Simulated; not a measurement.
# Li4O8W2, a composed functional +U: a self-consistent calculation at fixed positions

Program: an electronic-structure code (development build), plane waves with its own PAW datasets. The cell is strained, with displaced atoms. It was generated, and needn't be a real material.

## Input

Lengths are in Å, energies in eV and positions fractional. Keys for the starting density, mixing and convergence are left out.

```yaml
crystal:
  lattice:
    - [4.850206, 3.100414, -0.058652]
    - [4.76262, -2.956731, -0.081988]
    - [0.120328, -0.018871, -4.889867]
  atoms:
    - { symbol: Li, position: [0.188694, 0.462426, 0.801042] }
    - { symbol: Li, position: [0.541158, 0.808073, 0.680233] }
    - { symbol: Li, position: [0.807989, 0.532167, 0.186094] }
    - { symbol: Li, position: [0.467591, 0.189316, 0.30391] }
    - { symbol: O, position: [0.488108, 0.225505, 0.624262] }
    - { symbol: O, position: [0.778929, 0.502959, 0.888618] }
    - { symbol: O, position: [0.525026, 0.755288, 0.382152] }
    - { symbol: O, position: [0.242797, 0.476447, 0.113347] }
    - { symbol: O, position: [0.026812, 0.198923, 0.42962] }
    - { symbol: O, position: [0.813169, 0.971148, 0.063268] }
    - { symbol: O, position: [0.977263, 0.803021, 0.559295] }
    - { symbol: O, position: [0.182985, 0.029585, 0.946237] }
    - { symbol: W, position: [0.834479, 0.162966, 0.745772] }
    - { symbol: W, position: [0.170356, 0.829714, 0.248238] }
kpoints:
  mp_grid: { grid: [4, 4, 4], shift: [0.5, 0.5, 0.0] }
magnetization:
  spin_polarized: false
scf:
  occupations: { method: cold, width: 0.2067 }
  lower_state_search: "off"
hamiltonian:
  pseudopotentials: { kind: paw }
  xc:
    exchange: { pbe: { weight: 1.0, kappa: 1.122, mu: 0.164 } }
    correlation: lyp
  hubbard: { projectors: atomic, sites: [{ species: W, l: d, u_eff: 0.92 }] }
basis:
  ecutwfc: 420
```

## Result

- Free energy: -25926.0565 eV per cell, -1851.8612 eV per atom (its zero depends on the PAW datasets)
- Energy extrapolated to zero smearing: -25926.0565 eV per cell
- Valence electrons: 88
- k-points at the start of the run: 32
- Spin: not polarised

Electrons near each atom are the smooth valence density's integral over a sphere (radii in Å: Li 1.40, O 0.95, W 1.40). The spheres may overlap, only waves up to 11 Å⁻¹ are summed, and the values aren't ionic charges.

| Atom | Electrons |
|---|---|
| Li 1 | 4.56 |
| Li 2 | 4.74 |
| Li 3 | 5.09 |
| Li 4 | 4.54 |
| O 5 | 5.72 |
| O 6 | 5.76 |
| O 7 | 5.72 |
| O 8 | 5.72 |
| O 9 | 5.75 |
| O 10 | 5.78 |
| O 11 | 5.78 |
| O 12 | 5.81 |
| W 13 | 13.08 |
| W 14 | 13.11 |

Eigenvalues of the Hubbard occupation matrices (for one spin):

- W 13 5d: 0.52 0.54 0.54 0.63 0.64
- W 14 5d: 0.52 0.54 0.55 0.63 0.64

Long-wave Fourier components of the smooth valence density, as its integral over the cell times exp(-iG·r), in electrons:

| h k l | d, Å | Re | Im |
|---|---|---|---|
| 1 0 0 | 5.192 | 13.0 | 0.28 |
| 0 1 0 | 5.055 | 11.9 | -0.52 |
| 0 0 1 | 4.888 | 0.28 | -0.60 |
| 1 1 0 | 4.802 | 15.0 | 0.08 |
| 1 0 1 | 3.584 | -10.1 | -0.23 |
| 0 1 1 | 3.563 | 10.9 | -0.40 |
| 1 0 -1 | 3.534 | 19.4 | -0.75 |
| 1 1 1 | 3.495 | -0.49 | -0.36 |
| 0 1 -1 | 3.466 | -18.8 | -1.03 |
| 1 1 -1 | 3.360 | 1.44 | 0.26 |
| 1 -1 0 | 3.027 | 0.82 | 0.38 |
| 2 1 0 | 2.865 | 15.7 | -0.93 |
| 1 2 0 | 2.796 | 14.8 | 1.30 |
| 2 0 0 | 2.596 | -3.31 | 0.05 |

This state isn't known to be the ground state.
